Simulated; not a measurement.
# SrZrO3, RPBE +U: a self-consistent calculation at fixed positions

Program: an electronic-structure code (development build), plane waves with its own PAW datasets. The cell matches entry 1010901 of the Crystallography Open Database, at 0.996 times its volume per atom.

## Input

Lengths are in Å, energies in eV and positions fractional. Keys for the starting density, mixing and convergence are left out.

```yaml
crystal:
  lattice:
    - [4.087929, 0.0, 0.0]
    - [0.0, 4.087929, 0.0]
    - [0.0, 0.0, 4.087929]
  atoms:
    - { symbol: Sr, position: [0.0, 0.0, 0.0] }
    - { symbol: Zr, position: [0.5, 0.5, 0.5] }
    - { symbol: O, position: [0.0, 0.0, 0.5] }
    - { symbol: O, position: [0.5, 0.0, 0.0] }
    - { symbol: O, position: [0.0, 0.5, 0.0] }
kpoints:
  mp_grid: { grid: [5, 5, 5], shift: [0.5, 0.5, 0.5] }
magnetization:
  spin_polarized: false
scf:
  occupations: { method: fermi_dirac, width: 0.0128 }
  lower_state_search: "off"
hamiltonian:
  pseudopotentials: { kind: paw }
  xc: rpbe
  hubbard:
    projectors: all-electron-ortho-atomic
    sites: [{ species: Zr, l: d, u_eff: 1.76 }]
basis:
  ecutwfc: 420
```

## Result

- Free energy: -9442.2000 eV per cell, -1888.4400 eV per atom (its zero depends on the PAW datasets)
- Energy extrapolated to zero smearing: -9442.1937 eV per cell
- Valence electrons: 40
- k-points at the start of the run: 10
- Spin: not polarised

Electrons near each atom are the smooth valence density's integral over a sphere (radii in Å: Sr 1.40, Zr 1.40, O 0.95). The spheres may overlap, only waves up to 11 Å⁻¹ are summed, and the values aren't ionic charges.

| Atom | Electrons |
|---|---|
| Sr 1 | 9.47 |
| Zr 2 | 9.35 |
| O 3 | 5.66 |
| O 4 | 5.66 |
| O 5 | 5.66 |

Eigenvalues of the Hubbard occupation matrices (for one spin):

- Zr 2 4d: 0.20 0.20 0.20 0.24 0.24

Long-wave Fourier components of the smooth valence density, as its integral over the cell times exp(-iG·r), in electrons:

| h k l | d, Å | Re | Im |
|---|---|---|---|
| 0 0 1 | 4.088 | 4.20 | 0.00 |
| 0 1 0 | 4.088 | 4.20 | 0.00 |
| 1 0 0 | 4.088 | 4.20 | 0.00 |
| 0 1 1 | 2.891 | 5.69 | 0.00 |
| 0 1 -1 | 2.891 | 5.69 | 0.00 |
| 1 0 1 | 2.891 | 5.69 | 0.00 |
| 1 0 -1 | 2.891 | 5.69 | 0.00 |
| 1 1 0 | 2.891 | 5.69 | 0.00 |
| 1 -1 0 | 2.891 | 5.69 | 0.00 |
| 1 1 1 | 2.360 | -12.0 | 0.00 |
| 1 1 -1 | 2.360 | -12.0 | 0.00 |
| 1 -1 1 | 2.360 | -12.0 | 0.00 |
| 1 -1 -1 | 2.360 | -12.0 | 0.00 |
| 0 0 2 | 2.044 | 15.2 | 0.00 |

This state isn't known to be the ground state.
